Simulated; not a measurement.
# Cr4Si2O8, a composed functional: a self-consistent calculation at fixed positions

Program: an electronic-structure code (development build), plane waves with its own PAW datasets. The cell is strained, with displaced atoms. It was generated, and needn't be a real material.

## Input

Lengths are in Å, energies in eV and positions fractional. Keys for the starting density, mixing and convergence are left out.

```yaml
crystal:
  lattice:
    - [-2.75966, 0.021213, 4.672823]
    - [2.74889, -0.015538, 4.666421]
    - [2.718281, 5.357237, 0.000103]
  atoms:
    - { symbol: Cr, position: [0.49958, 0.459409, 0.263203] }
    - { symbol: Cr, position: [0.746545, 0.789696, 0.242752] }
    - { symbol: Cr, position: [0.531622, 0.527497, 0.757487] }
    - { symbol: Cr, position: [0.260123, 0.2212, 0.762753] }
    - { symbol: Si, position: [0.127598, 0.11252, 0.25671] }
    - { symbol: Si, position: [0.880756, 0.857478, 0.75815] }
    - { symbol: O, position: [0.305682, 0.135833, 0.088627] }
    - { symbol: O, position: [0.139482, 0.318059, 0.380302] }
    - { symbol: O, position: [0.247578, 0.789056, 0.399163] }
    - { symbol: O, position: [0.785359, 0.237797, 0.104553] }
    - { symbol: O, position: [0.697325, 0.83687, 0.917369] }
    - { symbol: O, position: [0.838487, 0.692788, 0.594432] }
    - { symbol: O, position: [0.726442, 0.246393, 0.596184] }
    - { symbol: O, position: [0.225775, 0.750084, 0.888905] }
kpoints:
  mp_grid: { grid: [4, 4, 4], shift: [0.5, 0.0, 0.0] }
magnetization:
  spin_polarized: false
scf:
  occupations: { method: fermi_dirac }
  lower_state_search: "off"
hamiltonian:
  pseudopotentials: { kind: paw }
  xc: { exchange: r2scan, correlation: pbe }
total_charge: 2
basis:
  ecutwfc: 500
```

## Result

- Free energy: -19380.2210 eV per cell, -1384.3015 eV per atom (its zero depends on the PAW datasets)
- Energy extrapolated to zero smearing: -19379.9532 eV per cell
- Valence electrons: 110
- k-points at the start of the run: 32
- Spin: not polarised

Electrons near each atom are the smooth valence density's integral over a sphere (radii in Å: Cr 1.40, Si 1.40, O 0.95). The spheres may overlap, only waves up to 11 Å⁻¹ are summed, and the values aren't ionic charges.

| Atom | Electrons |
|---|---|
| Cr 1 | 13.49 |
| Cr 2 | 13.61 |
| Cr 3 | 13.52 |
| Cr 4 | 13.40 |
| Si 5 | 9.21 |
| Si 6 | 7.76 |
| O 7 | 5.96 |
| O 8 | 5.94 |
| O 9 | 5.98 |
| O 10 | 5.92 |
| O 11 | 5.97 |
| O 12 | 5.95 |
| O 13 | 5.84 |
| O 14 | 5.89 |

Long-wave Fourier components of the smooth valence density, as its integral over the cell times exp(-iG·r), in electrons:

| h k l | d, Å | Re | Im |
|---|---|---|---|
| 0 0 1 | 5.375 | 1.52 | -0.87 |
| 1 1 0 | 4.670 | -0.35 | -1.48 |
| 1 0 0 | 4.364 | -16.4 | 2.38 |
| 0 1 0 | 4.354 | -10.4 | -0.27 |
| 1 0 -1 | 4.325 | -12.7 | 0.87 |
| 0 1 1 | 4.320 | 11.6 | -2.13 |
| 1 1 1 | 3.527 | -0.72 | -0.49 |
| 1 1 -1 | 3.523 | -4.23 | -0.37 |
| 1 0 1 | 2.877 | 2.40 | -1.95 |
| 0 1 -1 | 2.874 | 3.34 | 1.71 |
| 1 0 -2 | 2.844 | -1.10 | 1.38 |
| 0 1 2 | 2.844 | 2.19 | -0.72 |
| 1 -1 -1 | 2.754 | -2.62 | 1.00 |
| 0 0 2 | 2.688 | -25.2 | 3.35 |

This state isn't known to be the ground state.
